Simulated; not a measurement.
# Rb3Cl6Sc, ωPBEh: a self-consistent calculation at fixed positions

Program: an electronic-structure code (development build), plane waves with its own PAW datasets. The cell matches entry 7700433 of the Crystallography Open Database, at 0.984 times its volume per atom.

## Input

Lengths are in Å, energies in eV and positions fractional. Keys for the starting density, mixing and convergence are left out.

```yaml
crystal:
  lattice:
    - [0.0, 5.315704, 5.315704]
    - [5.315704, 0.0, 5.315704]
    - [5.315704, 5.315704, 0.0]
  atoms:
    - { symbol: Rb, position: [0.25, 0.25, 0.25] }
    - { symbol: Rb, position: [0.75, 0.75, 0.75] }
    - { symbol: Rb, position: [0.5, 0.5, 0.5] }
    - { symbol: Cl, position: [0.2299, 0.7701, 0.7701] }
    - { symbol: Cl, position: [0.7701, 0.2299, 0.7701] }
    - { symbol: Cl, position: [0.7701, 0.2299, 0.2299] }
    - { symbol: Cl, position: [0.2299, 0.7701, 0.2299] }
    - { symbol: Cl, position: [0.7701, 0.7701, 0.2299] }
    - { symbol: Cl, position: [0.2299, 0.2299, 0.7701] }
    - { symbol: Sc, position: [0.0, 0.0, 0.0] }
kpoints:
  mp_grid: { grid: [2, 2, 2], shift: [0, 0, 0] }
magnetization:
  spin_polarized: false
scf:
  occupations: { method: fermi_dirac }
hamiltonian:
  pseudopotentials: { kind: paw }
  xc: wpbeh
total_charge: 1
basis:
  ecutwfc: 420
```

## Result

The hybrid ran on the mesh above. Its free energy and density were then corrected to a 3×3×3 mesh, by adding the change that a PBE run showed between the two meshes.

- Free energy: -18451.4275 eV per cell, -1845.1428 eV per atom (its zero depends on the PAW datasets)
- Valence electrons: 79
- k-points at the start of the run: 3
- Spin: not polarised

Electrons near each atom are the smooth valence density's integral over a sphere (radii in Å: Rb 1.40, Cl 1.28, Sc 1.40). The spheres may overlap, only waves up to 11 Å⁻¹ are summed, and the values aren't ionic charges.

| Atom | Electrons |
|---|---|
| Rb 1 | 7.41 |
| Rb 2 | 7.41 |
| Rb 3 | 7.57 |
| Cl 4 | 6.21 |
| Cl 5 | 6.21 |
| Cl 6 | 6.21 |
| Cl 7 | 6.21 |
| Cl 8 | 6.21 |
| Cl 9 | 6.21 |
| Sc 10 | 9.60 |

Long-wave Fourier components of the smooth valence density, as its integral over the cell times exp(-iG·r), in electrons:

| h k l | d, Å | Re | Im |
|---|---|---|---|
| 0 0 1 | 6.138 | 6.49 | 0.00 |
| 0 1 0 | 6.138 | 6.49 | 0.00 |
| 1 0 0 | 6.138 | 6.49 | 0.00 |
| 1 1 1 | 6.138 | 6.49 | 0.00 |
| 0 1 1 | 5.316 | 13.8 | 0.00 |
| 1 0 1 | 5.316 | 13.8 | 0.00 |
| 1 1 0 | 5.316 | 13.8 | 0.00 |
| 0 1 -1 | 3.759 | 14.6 | 0.00 |
| 1 0 -1 | 3.759 | 14.6 | 0.00 |
| 1 1 2 | 3.759 | 14.6 | 0.00 |
| 1 2 1 | 3.759 | 14.6 | 0.00 |
| 1 -1 0 | 3.759 | 14.6 | 0.00 |
| 2 1 1 | 3.759 | 14.6 | 0.00 |
| 0 1 2 | 3.205 | 1.03 | 0.00 |

This state isn't known to be the ground state.
